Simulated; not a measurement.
# Ca4C8, PBE: a self-consistent calculation at fixed positions

Program: an electronic-structure code (development build), plane waves with its own PAW datasets. The cell is strained, with displaced atoms. It was generated, and needn't be a real material.

## Input

Lengths are in Å, energies in eV and positions fractional. Keys for the starting density, mixing and convergence are left out.

```yaml
crystal:
  lattice:
    - [5.622497, 0.02538, -0.169835]
    - [0.02538, 5.732564, -0.020708]
    - [-0.169835, -0.020708, 5.559941]
  atoms:
    - { symbol: Ca, position: [0.241078, 0.261954, 0.2593] }
    - { symbol: Ca, position: [0.741146, 0.753508, 0.24214] }
    - { symbol: Ca, position: [0.257945, 0.752988, 0.754421] }
    - { symbol: Ca, position: [0.756037, 0.255649, 0.743193] }
    - { symbol: C, position: [0.89432, 0.892087, 0.905906] }
    - { symbol: C, position: [0.084455, 0.091452, 0.913118] }
    - { symbol: C, position: [0.897686, 0.118047, 0.097764] }
    - { symbol: C, position: [0.088771, 0.899404, 0.086668] }
    - { symbol: C, position: [0.601241, 0.606173, 0.602011] }
    - { symbol: C, position: [0.393952, 0.413417, 0.603581] }
    - { symbol: C, position: [0.598823, 0.410783, 0.392542] }
    - { symbol: C, position: [0.395, 0.585033, 0.402229] }
kpoints:
  mp_grid: { grid: [3, 3, 3], shift: [0.5, 0.0, 0.0] }
magnetization:
  spin_polarized: false
scf:
  occupations: { method: fermi_dirac }
  lower_state_search: "off"
hamiltonian:
  pseudopotentials: { kind: paw }
  xc: pbe
basis:
  ecutwfc: 420
```

## Result

- Free energy: -9262.8315 eV per cell, -771.9026 eV per atom (its zero depends on the PAW datasets)
- Energy extrapolated to zero smearing: -9262.8311 eV per cell
- Valence electrons: 72
- k-points at the start of the run: 14
- Spin: not polarised

Electrons near each atom are the smooth valence density's integral over a sphere (radii in Å: Ca 1.40, C 1.06). The spheres may overlap, only waves up to 11 Å⁻¹ are summed, and the values aren't ionic charges.

| Atom | Electrons |
|---|---|
| Ca 1 | 9.01 |
| Ca 2 | 8.80 |
| Ca 3 | 8.85 |
| Ca 4 | 8.97 |
| C 5 | 4.43 |
| C 6 | 4.58 |
| C 7 | 4.25 |
| C 8 | 4.59 |
| C 9 | 4.28 |
| C 10 | 4.32 |
| C 11 | 4.28 |
| C 12 | 4.56 |

Long-wave Fourier components of the smooth valence density, as its integral over the cell times exp(-iG·r), in electrons:

| h k l | d, Å | Re | Im |
|---|---|---|---|
| 0 1 0 | 5.732 | -1.16 | 0.22 |
| 1 0 0 | 5.614 | 0.27 | 0.44 |
| 0 0 1 | 5.552 | 0.35 | -0.03 |
| 1 0 -1 | 4.073 | 16.3 | 0.94 |
| 1 1 0 | 4.028 | 16.1 | -0.79 |
| 0 1 -1 | 4.002 | 16.9 | 0.52 |
| 1 -1 0 | 3.994 | 16.0 | 2.41 |
| 0 1 1 | 3.974 | 15.5 | 1.45 |
| 1 0 1 | 3.833 | 15.5 | 0.65 |
| 1 1 -1 | 3.338 | -0.33 | -20.0 |
| 1 -1 -1 | 3.303 | -0.92 | 19.5 |
| 1 1 1 | 3.188 | 1.01 | 19.3 |
| 1 -1 1 | 3.185 | 0.82 | -19.7 |
| 0 2 0 | 2.866 | -16.8 | 1.58 |

This state isn't known to be the ground state.
